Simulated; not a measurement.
# IrK2Br6, r2SCAN: a self-consistent calculation at fixed positions

Program: an electronic-structure code (development build), plane waves with its own PAW datasets. The cell is a known structure type with other elements put in, at an estimated volume. It was generated, and needn't be a real material.

## Input

Lengths are in Å, energies in eV and positions fractional. Keys for the starting density, mixing and convergence are left out.

```yaml
crystal:
  lattice:
    - [0.0, 5.22948718, 5.22948718]
    - [5.22948718, 0.0, 5.22948718]
    - [5.22948718, 5.22948718, 0.0]
  atoms:
    - { symbol: Ir, position: [0.0, 0.0, 0.0], spin: 5.0 }
    - { symbol: K, position: [0.25, 0.25, 0.25] }
    - { symbol: K, position: [0.75, 0.75, 0.75] }
    - { symbol: Br, position: [0.765849473, 0.234150527, 0.234150527] }
    - { symbol: Br, position: [0.234150527, 0.765849473, 0.765849473] }
    - { symbol: Br, position: [0.234150527, 0.765849473, 0.234150527] }
    - { symbol: Br, position: [0.765849473, 0.234150527, 0.765849473] }
    - { symbol: Br, position: [0.234150527, 0.234150527, 0.765849473] }
    - { symbol: Br, position: [0.765849473, 0.765849473, 0.234150527] }
kpoints:
  mp_grid: { grid: [3, 3, 3], shift: [0.0, 0.0, 0.0] }
magnetization:
  spin_polarized: true
scf:
  occupations: { method: fermi_dirac }
hamiltonian:
  pseudopotentials: { kind: paw }
  xc: r2scan
basis:
  ecutwfc: 500
```

## Result

- Free energy: -31800.6912 eV per cell, -3533.4101 eV per atom (its zero depends on the PAW datasets)
- Energy extrapolated to zero smearing: -31800.6109 eV per cell
- Valence electrons: 77
- k-points at the start of the run: 4
- Spin: collinear
- Total spin moment of the cell: about 0.9 μB

Electrons near each atom are the smooth valence density's integral over a sphere (radii in Å: Ir 1.40, K 1.40, Br 1.40). The spheres may overlap, only waves up to 11 Å⁻¹ are summed, and the values aren't ionic charges. The spin moments are the program's own, from other spheres that don't overlap.

| Atom | Electrons | Spin moment, μB |
|---|---|---|
| Ir 1 | 16.04 | 0.47 |
| K 2 | 7.78 | 0.00 |
| K 3 | 7.78 | 0.00 |
| Br 4 | 6.14 | 0.04 |
| Br 5 | 6.14 | 0.04 |
| Br 6 | 6.14 | 0.04 |
| Br 7 | 6.14 | 0.04 |
| Br 8 | 6.14 | 0.04 |
| Br 9 | 6.14 | 0.04 |

Long-wave Fourier components of the smooth valence density, as its integral over the cell times exp(-iG·r), in electrons:

| h k l | d, Å | Re | Im |
|---|---|---|---|
| 0 0 1 | 6.038 | 18.0 | 0.00 |
| 0 1 0 | 6.038 | 18.0 | 0.00 |
| 1 0 0 | 6.038 | 18.0 | 0.00 |
| 1 1 1 | 6.038 | 18.0 | 0.00 |
| 0 1 1 | 5.229 | 10.5 | 0.00 |
| 1 0 1 | 5.229 | 10.5 | 0.00 |
| 1 1 0 | 5.229 | 10.5 | 0.00 |
| 0 1 -1 | 3.698 | 15.7 | 0.00 |
| 1 0 -1 | 3.698 | 15.7 | 0.00 |
| 1 1 2 | 3.698 | 15.7 | 0.00 |
| 1 2 1 | 3.698 | 15.7 | 0.00 |
| 1 -1 0 | 3.698 | 15.7 | 0.00 |
| 2 1 1 | 3.698 | 15.7 | 0.00 |
| 0 1 2 | 3.154 | 9.73 | 0.00 |

This state isn't known to be the ground state.
